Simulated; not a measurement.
# Sb2, PBEsol: a self-consistent calculation at fixed positions

Program: an electronic-structure code (development build), plane waves with its own PAW datasets. The cell matches entry 9013495 of the Crystallography Open Database, at 1.039 times its volume per atom.

## Input

Lengths are in Å, energies in eV and positions fractional. Keys for the starting density, mixing and convergence are left out.

```yaml
crystal:
  lattice:
    - [2.18088239, 1.25912918, 3.80544989]
    - [-2.18088239, 1.25912918, 3.80544989]
    - [0.0, -2.51826849, 3.80544989]
  atoms:
    - { symbol: Sb, position: [0.238, 0.238, 0.238] }
    - { symbol: Sb, position: [0.762, 0.762, 0.762] }
kpoints:
  mp_grid: { grid: [5, 5, 5], shift: [0.0, 0.0, 0.0] }
magnetization:
  spin_polarized: false
scf:
  occupations: { method: methfessel_paxton, width: 0.15 }
  lower_state_search: "off"
hamiltonian:
  pseudopotentials: { kind: paw }
  xc: pbesol
basis:
  ecutwfc: 420
```

## Result

- Free energy: -12816.1505 eV per cell, -6408.0752 eV per atom (its zero depends on the PAW datasets)
- Energy extrapolated to zero smearing: -12816.1505 eV per cell
- Valence electrons: 30
- k-points at the start of the run: 19
- Spin: not polarised

Electrons near each atom are the smooth valence density's integral over a sphere (radii in Å: Sb 1.40). The spheres may overlap, only waves up to 11 Å⁻¹ are summed, and the values aren't ionic charges.

| Atom | Electrons |
|---|---|
| Sb 1 | 12.99 |
| Sb 2 | 12.99 |

Long-wave Fourier components of the smooth valence density, as its integral over the cell times exp(-iG·r), in electrons:

| h k l | d, Å | Re | Im |
|---|---|---|---|
| 1 1 1 | 3.805 | -4.72 | 0.00 |
| 0 1 0 | 3.586 | 1.53 | 0.00 |
| 0 0 1 | 3.586 | 1.53 | 0.00 |
| 1 0 0 | 3.586 | 1.53 | 0.00 |
| 1 1 0 | 3.150 | -18.2 | 0.00 |
| 0 1 1 | 3.150 | -18.2 | 0.00 |
| 1 0 1 | 3.150 | -18.2 | 0.00 |
| 1 2 1 | 2.277 | 12.9 | 0.00 |
| 1 1 2 | 2.277 | 12.9 | 0.00 |
| 2 1 1 | 2.277 | 12.9 | 0.00 |
| 0 1 -1 | 2.181 | 12.9 | 0.00 |
| 1 0 -1 | 2.181 | 12.9 | 0.00 |
| 1 -1 0 | 2.181 | 12.9 | 0.00 |
| 2 2 1 | 1.954 | 4.17 | 0.00 |

This state isn't known to be the ground state.
